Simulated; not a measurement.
# Ce4Mn2N6, r2SCAN: a self-consistent calculation at fixed positions

Program: an electronic-structure code (development build), plane waves with its own PAW datasets. The cell is disordered. It was generated, and needn't be a real material.

## Input

Lengths are in Å, energies in eV and positions fractional. Keys for the starting density, mixing and convergence are left out.

```yaml
crystal:
  lattice:
    - [5.516997, -0.273698, 0.207159]
    - [-1.643236, 5.221351, 0.184005]
    - [-0.779832, 0.719772, 6.026574]
  atoms:
    - { symbol: Ce, position: [0.766766, 0.295803, 0.980187] }
    - { symbol: Ce, position: [0.276348, 0.389242, 0.743688] }
    - { symbol: Ce, position: [0.232104, 0.653911, 0.237559] }
    - { symbol: Ce, position: [0.97263, 0.007424, 0.408563] }
    - { symbol: Mn, position: [0.580635, 0.388928, 0.35087] }
    - { symbol: Mn, position: [0.696587, 0.848789, 0.794926] }
    - { symbol: "N", position: [0.99613, 0.715528, 0.744864] }
    - { symbol: "N", position: [0.956672, 0.883514, 0.051005] }
    - { symbol: "N", position: [0.666873, 0.837846, 0.122763] }
    - { symbol: "N", position: [0.721354, 0.557539, 0.628507] }
    - { symbol: "N", position: [0.91867, 0.428515, 0.514062] }
    - { symbol: "N", position: [0.529923, 0.899846, 0.491018] }
kpoints:
  mp_grid: { grid: [4, 4, 3], shift: [0.0, 0.5, 0.5] }
magnetization:
  spin_polarized: false
scf:
  occupations: { method: fermi_dirac, width: 0.0267 }
  lower_state_search: standard
hamiltonian:
  pseudopotentials: { kind: paw }
  xc: r2scan
basis:
  ecutwfc: 500
```

## Result

- Free energy: -36471.8987 eV per cell, -3039.3249 eV per atom (its zero depends on the PAW datasets)
- Energy extrapolated to zero smearing: -36471.8822 eV per cell
- Valence electrons: 108
- k-points at the start of the run: 24
- Spin: not polarised

Electrons near each atom are the smooth valence density's integral over a sphere (radii in Å: Ce 1.40, Mn 1.40, N 1.02). The spheres may overlap, only waves up to 11 Å⁻¹ are summed, and the values aren't ionic charges.

| Atom | Electrons |
|---|---|
| Ce 1 | 9.70 |
| Ce 2 | 9.54 |
| Ce 3 | 9.62 |
| Ce 4 | 9.62 |
| Mn 5 | 14.71 |
| Mn 6 | 15.30 |
| N 7 | 4.82 |
| N 8 | 4.89 |
| N 9 | 4.94 |
| N 10 | 4.99 |
| N 11 | 4.88 |
| N 12 | 4.73 |

Long-wave Fourier components of the smooth valence density, as its integral over the cell times exp(-iG·r), in electrons:

| h k l | d, Å | Re | Im |
|---|---|---|---|
| 0 0 1 | 6.012 | -7.38 | 1.51 |
| 1 0 0 | 5.184 | -2.00 | 24.2 |
| 0 1 0 | 5.073 | -7.41 | 8.45 |
| 1 -1 0 | 4.446 | 10.7 | 4.37 |
| 0 1 1 | 4.227 | 0.41 | 7.17 |
| 1 0 -1 | 3.997 | 10.3 | -0.17 |
| 1 -1 -1 | 3.909 | 7.25 | -0.20 |
| 1 0 1 | 3.859 | -3.20 | 6.78 |
| 0 1 -1 | 3.602 | 14.2 | 2.32 |
| 1 -1 1 | 3.313 | -11.1 | 13.4 |
| 1 1 0 | 3.138 | 2.79 | 9.99 |
| 0 0 2 | 3.006 | -8.70 | 10.7 |
| 1 1 1 | 2.876 | -4.55 | -17.4 |
| 0 1 2 | 2.790 | 13.5 | -10.0 |

This state isn't known to be the ground state.
